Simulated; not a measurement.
# B3N6NaSr4, PBE: a self-consistent calculation at fixed positions

Program: an electronic-structure code (development build), plane waves with its own PAW datasets. The cell is strained, with displaced atoms. It was generated, and needn't be a real material.

## Input

Lengths are in Å, energies in eV and positions fractional. Keys for the starting density, mixing and convergence are left out.

```yaml
crystal:
  lattice:
    - [-3.830018, 3.655945, 4.003572]
    - [3.800373, -3.480812, 3.798794]
    - [4.08684, 3.737634, -3.828439]
  atoms:
    - { symbol: B, position: [0.004546, 0.495575, 0.49997] }
    - { symbol: B, position: [0.508803, 0.007907, 0.502177] }
    - { symbol: B, position: [0.484982, 0.48928, 0.991142] }
    - { symbol: "N", position: [0.004781, 0.331398, 0.323431] }
    - { symbol: "N", position: [0.319997, 0.00967, 0.325371] }
    - { symbol: "N", position: [0.001438, 0.676801, 0.673607] }
    - { symbol: "N", position: [0.672487, 0.00298, 0.667802] }
    - { symbol: "N", position: [0.327045, 0.333297, 0.009111] }
    - { symbol: "N", position: [0.672171, 0.676953, 0.002279] }
    - { symbol: Na, position: [0.007616, 0.001065, 0.006379] }
    - { symbol: Sr, position: [0.495805, 0.499095, 0.496296] }
    - { symbol: Sr, position: [0.515245, 0.00856, 0.010274] }
    - { symbol: Sr, position: [0.999889, 0.987313, 0.494322] }
    - { symbol: Sr, position: [0.99178, 0.490556, 0.98241] }
kpoints:
  mp_grid: { grid: [4, 3, 3], shift: [0.5, 0.0, 0.0] }
magnetization:
  spin_polarized: false
scf:
  occupations: { method: fermi_dirac }
  lower_state_search: "off"
hamiltonian:
  pseudopotentials: { kind: paw }
  xc: pbe
basis:
  ecutwfc: 420
```

## Result

- Free energy: -18448.7223 eV per cell, -1317.7659 eV per atom (its zero depends on the PAW datasets)
- Energy extrapolated to zero smearing: -18448.7223 eV per cell
- Valence electrons: 88
- k-points at the start of the run: 18
- Spin: not polarised

Electrons near each atom are the smooth valence density's integral over a sphere (radii in Å: B 1.15, N 1.02, Na 1.40, Sr 1.40). The spheres may overlap, only waves up to 11 Å⁻¹ are summed, and the values aren't ionic charges.

| Atom | Electrons |
|---|---|
| B 1 | 4.15 |
| B 2 | 4.79 |
| B 3 | 4.31 |
| N 4 | 5.05 |
| N 5 | 5.04 |
| N 6 | 4.98 |
| N 7 | 5.20 |
| N 8 | 5.12 |
| N 9 | 4.97 |
| Na 10 | 8.46 |
| Sr 11 | 8.03 |
| Sr 12 | 8.04 |
| Sr 13 | 8.04 |
| Sr 14 | 8.05 |

Long-wave Fourier components of the smooth valence density, as its integral over the cell times exp(-iG·r), in electrons:

| h k l | d, Å | Re | Im |
|---|---|---|---|
| 0 0 1 | 5.574 | 6.40 | -0.75 |
| 1 0 -1 | 5.567 | 6.85 | -0.12 |
| 0 1 0 | 5.512 | 6.37 | -0.77 |
| 1 0 0 | 5.487 | 6.62 | 0.08 |
| 0 1 -1 | 5.237 | 6.61 | 0.34 |
| 1 -1 0 | 5.210 | 6.82 | -0.18 |
| 1 -1 -1 | 3.937 | 0.50 | 2.12 |
| 1 1 -1 | 3.898 | 0.53 | -0.73 |
| 1 -1 1 | 3.688 | 0.61 | -0.85 |
| 0 1 1 | 3.266 | -6.47 | -1.88 |
| 1 1 0 | 3.237 | -5.95 | 1.11 |
| 1 0 -2 | 3.233 | -6.29 | -1.10 |
| 1 0 1 | 3.185 | -6.03 | 0.73 |
| 2 0 -1 | 3.182 | -5.39 | -0.69 |

This state isn't known to be the ground state.
